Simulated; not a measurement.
# Cr2O8V2, RPBE: a self-consistent calculation at fixed positions

Program: an electronic-structure code (development build), plane waves with its own PAW datasets. The cell is strained, with displaced atoms. It was generated, and needn't be a real material.

## Input

Lengths are in Å, energies in eV and positions fractional. Keys for the starting density, mixing and convergence are left out.

```yaml
crystal:
  lattice:
    - [2.86170908, 4.10265702, -0.06236081]
    - [2.75159358, -4.02795878, 0.05621373]
    - [0.00659861, 0.08634503, -5.9951357]
  atoms:
    - { symbol: Cr, position: [0.00408549, 0.99075445, 0.0231226] }
    - { symbol: Cr, position: [0.01590003, 0.9635735, 0.49789525] }
    - { symbol: O, position: [0.2564304, 0.77334623, 0.96446132] }
    - { symbol: O, position: [0.74599862, 0.22557351, 0.47609824] }
    - { symbol: O, position: [0.74453116, 0.25383741, 0.02043236] }
    - { symbol: O, position: [0.25525065, 0.76456967, 0.5225316] }
    - { symbol: O, position: [0.7559472, 0.78254382, 0.7452473] }
    - { symbol: O, position: [0.24054517, 0.19961349, 0.2569175] }
    - { symbol: O, position: [0.7535787, 0.73026659, 0.24665605] }
    - { symbol: O, position: [0.22642896, 0.28189506, 0.7627709] }
    - { symbol: V, position: [0.34677971, 0.63690405, 0.76091669] }
    - { symbol: V, position: [0.63318994, 0.34166004, 0.24094715] }
kpoints:
  mp_grid: { grid: [4, 4, 3], shift: [0.0, 0.0, 0.0] }
magnetization:
  spin_polarized: false
scf:
  occupations: { method: fermi_dirac }
  lower_state_search: "off"
hamiltonian:
  pseudopotentials: { kind: paw }
  xc: rpbe
basis:
  ecutwfc: 420
```

## Result

- Free energy: -17153.5270 eV per cell, -1429.4606 eV per atom (its zero depends on the PAW datasets)
- Energy extrapolated to zero smearing: -17153.3169 eV per cell
- Valence electrons: 102
- k-points at the start of the run: 26
- Spin: not polarised

Electrons near each atom are the smooth valence density's integral over a sphere (radii in Å: Cr 1.40, O 0.95, V 1.40). The spheres may overlap, only waves up to 11 Å⁻¹ are summed, and the values aren't ionic charges.

| Atom | Electrons |
|---|---|
| Cr 1 | 13.91 |
| Cr 2 | 14.05 |
| O 3 | 5.98 |
| O 4 | 5.67 |
| O 5 | 5.89 |
| O 6 | 5.78 |
| O 7 | 5.68 |
| O 8 | 5.78 |
| O 9 | 5.74 |
| O 10 | 5.82 |
| V 11 | 15.57 |
| V 12 | 15.06 |

Long-wave Fourier components of the smooth valence density, as its integral over the cell times exp(-iG·r), in electrons:

| h k l | d, Å | Re | Im |
|---|---|---|---|
| 0 0 1 | 5.993 | 1.29 | -1.46 |
| 1 0 0 | 4.677 | 10.7 | -2.08 |
| 0 1 0 | 4.561 | 13.0 | 2.58 |
| 1 -1 0 | 4.063 | 15.4 | -4.33 |
| 1 0 1 | 3.720 | 16.8 | 0.21 |
| 0 1 -1 | 3.656 | 16.2 | 1.33 |
| 1 0 -1 | 3.655 | -18.2 | 0.75 |
| 0 1 1 | 3.604 | -18.7 | -5.46 |
| 1 -1 1 | 3.409 | -21.0 | -0.53 |
| 1 -1 -1 | 3.319 | 21.4 | 3.54 |
| 0 0 2 | 2.997 | 0.85 | -0.69 |
| 1 1 0 | 2.806 | 33.3 | 2.21 |
| 1 0 2 | 2.544 | 26.8 | -2.45 |
| 1 1 1 | 2.543 | -1.48 | -2.62 |

This state isn't known to be the ground state.
